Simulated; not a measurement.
# Ru2S8Ge2K2, PBE: a self-consistent calculation at fixed positions

Program: an electronic-structure code (development build), plane waves with its own PAW datasets. The cell is a known structure type with other elements put in, at an estimated volume. It was generated, and needn't be a real material.

## Input

Lengths are in Å, energies in eV and positions fractional. Keys for the starting density, mixing and convergence are left out.

```yaml
crystal:
  lattice:
    - [6.398171, 0.0, 0.0]
    - [0.0, 6.569182, 0.0]
    - [-2.624187, 0.0, 8.001752]
  atoms:
    - { symbol: Ru, position: [0.2317, 0.9997, 0.55344] }
    - { symbol: Ru, position: [0.7683, 0.4997, 0.44656] }
    - { symbol: S, position: [0.0097, 0.2588, 0.28353] }
    - { symbol: S, position: [0.9903, 0.7588, 0.71647] }
    - { symbol: S, position: [0.0327, 0.275, 0.73059] }
    - { symbol: S, position: [0.9673, 0.775, 0.26941] }
    - { symbol: S, position: [0.4148, 0.5346, 0.15133] }
    - { symbol: S, position: [0.5852, 0.0346, 0.84867] }
    - { symbol: S, position: [0.5771, 0.0852, 0.42233] }
    - { symbol: S, position: [0.4229, 0.5852, 0.57767] }
    - { symbol: Ge, position: [0.2168, 0.532, 0.3182] }
    - { symbol: Ge, position: [0.7832, 0.032, 0.6818] }
    - { symbol: K, position: [0.2576, 0.0114, 0.0624] }
    - { symbol: K, position: [0.7424, 0.5114, 0.9376] }
kpoints:
  mp_grid: { grid: [3, 3, 3], shift: [0.5, 0.5, 0.0] }
magnetization:
  spin_polarized: false
scf:
  occupations: { method: methfessel_paxton, width: 0.1453 }
  lower_state_search: "off"
hamiltonian:
  pseudopotentials: { kind: paw }
  xc: pbe
basis:
  ecutwfc: 420
```

## Result

- Free energy: -30640.8569 eV per cell, -2188.6326 eV per atom (its zero depends on the PAW datasets)
- Energy extrapolated to zero smearing: -30640.8535 eV per cell
- Valence electrons: 126
- k-points at the start of the run: 10
- Spin: not polarised

Electrons near each atom are the smooth valence density's integral over a sphere (radii in Å: Ru 1.40, S 1.32, Ge 1.40, K 1.40). The spheres may overlap, only waves up to 11 Å⁻¹ are summed, and the values aren't ionic charges.

| Atom | Electrons |
|---|---|
| Ru 1 | 14.46 |
| Ru 2 | 14.46 |
| S 3 | 5.26 |
| S 4 | 5.26 |
| S 5 | 5.25 |
| S 6 | 5.25 |
| S 7 | 5.31 |
| S 8 | 5.31 |
| S 9 | 5.22 |
| S 10 | 5.22 |
| Ge 11 | 13.55 |
| Ge 12 | 13.55 |
| K 13 | 7.84 |
| K 14 | 7.84 |

Long-wave Fourier components of the smooth valence density, as its integral over the cell times exp(-iG·r), in electrons:

| h k l | d, Å | Re | Im |
|---|---|---|---|
| 0 0 1 | 8.002 | -30.6 | 0.00 |
| 1 0 0 | 6.080 | 9.81 | 0.00 |
| 1 0 -1 | 5.787 | 12.8 | 0.00 |
| 0 1 1 | 5.077 | 3.46 | 27.2 |
| 0 1 -1 | 5.077 | -3.46 | -27.2 |
| 1 1 0 | 4.462 | 4.25 | -8.18 |
| 1 -1 0 | 4.462 | -4.25 | -8.18 |
| 1 1 -1 | 4.342 | -4.78 | -0.30 |
| 1 -1 -1 | 4.342 | 4.78 | -0.30 |
| 1 0 1 | 4.245 | -22.9 | 0.00 |
| 0 0 2 | 4.001 | 0.35 | 0.00 |
| 1 0 -2 | 3.956 | -3.02 | 0.00 |
| 1 1 1 | 3.566 | -2.14 | 3.22 |
| 1 -1 1 | 3.566 | 2.14 | 3.22 |

This state isn't known to be the ground state.
